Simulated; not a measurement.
# SnNiTh, HSE06: a self-consistent calculation at fixed positions

Program: an electronic-structure code (development build), plane waves with its own PAW datasets. The cell matches entry 1523357 of the Crystallography Open Database, at 0.996 times its volume per atom.

## Input

Lengths are in Å, energies in eV and positions fractional. Keys for the starting density, mixing and convergence are left out.

```yaml
crystal:
  lattice:
    - [0.0, 3.267781, 3.267781]
    - [3.267781, 0.0, 3.267781]
    - [3.267781, 3.267781, 0.0]
  atoms:
    - { symbol: Sn, position: [0.0, 0.0, 0.0] }
    - { symbol: Ni, position: [0.25, 0.25, 0.25] }
    - { symbol: Th, position: [0.5, 0.5, 0.5] }
kpoints:
  mp_grid: { grid: [3, 3, 3], shift: [0, 0, 0] }
magnetization:
  spin_polarized: false
scf:
  occupations: { method: fermi_dirac }
hamiltonian:
  pseudopotentials: { kind: paw }
  xc: hse06
basis:
  ecutwfc: 420
```

## Result

The hybrid ran on the mesh above. Its free energy and density were then corrected to a 5×5×5 mesh, by adding the change that a PBE run showed between the two meshes.

- Free energy: -25104.3751 eV per cell, -8368.1250 eV per atom (its zero depends on the PAW datasets)
- Valence electrons: 44
- k-points at the start of the run: 4
- Spin: not polarised

Electrons near each atom are the smooth valence density's integral over a sphere (radii in Å: Sn 1.40, Ni 1.38, Th 1.40). The spheres may overlap, only waves up to 11 Å⁻¹ are summed, and the values aren't ionic charges.

| Atom | Electrons |
|---|---|
| Sn 1 | 12.43 |
| Ni 2 | 17.77 |
| Th 3 | 8.54 |

Long-wave Fourier components of the smooth valence density, as the integral over the cell of the density times exp(-iG·r), in electrons:

| h k l | d, Å | Re | Im |
|---|---|---|---|
| 0 1 0 | 3.773 | 4.17 | -15.1 |
| 1 0 0 | 3.773 | 4.17 | -15.1 |
| 0 0 1 | 3.773 | 4.17 | -15.1 |
| 1 1 1 | 3.773 | 4.17 | 15.1 |
| 0 1 1 | 3.268 | -1.05 | 0.00 |
| 1 0 1 | 3.268 | -1.05 | 0.00 |
| 1 1 0 | 3.268 | -1.05 | 0.00 |
| 1 -1 0 | 2.311 | 19.8 | 0.00 |
| 0 1 -1 | 2.311 | 19.8 | 0.00 |
| 1 0 -1 | 2.311 | 19.8 | 0.00 |
| 1 2 1 | 2.311 | 19.8 | 0.00 |
| 2 1 1 | 2.311 | 19.8 | 0.00 |
| 1 1 2 | 2.311 | 19.8 | 0.00 |
| 0 1 2 | 1.970 | 4.13 | 10.3 |

This state isn't known to be the ground state. Spin polarisation was switched off, and a magnetic state may lie much lower.
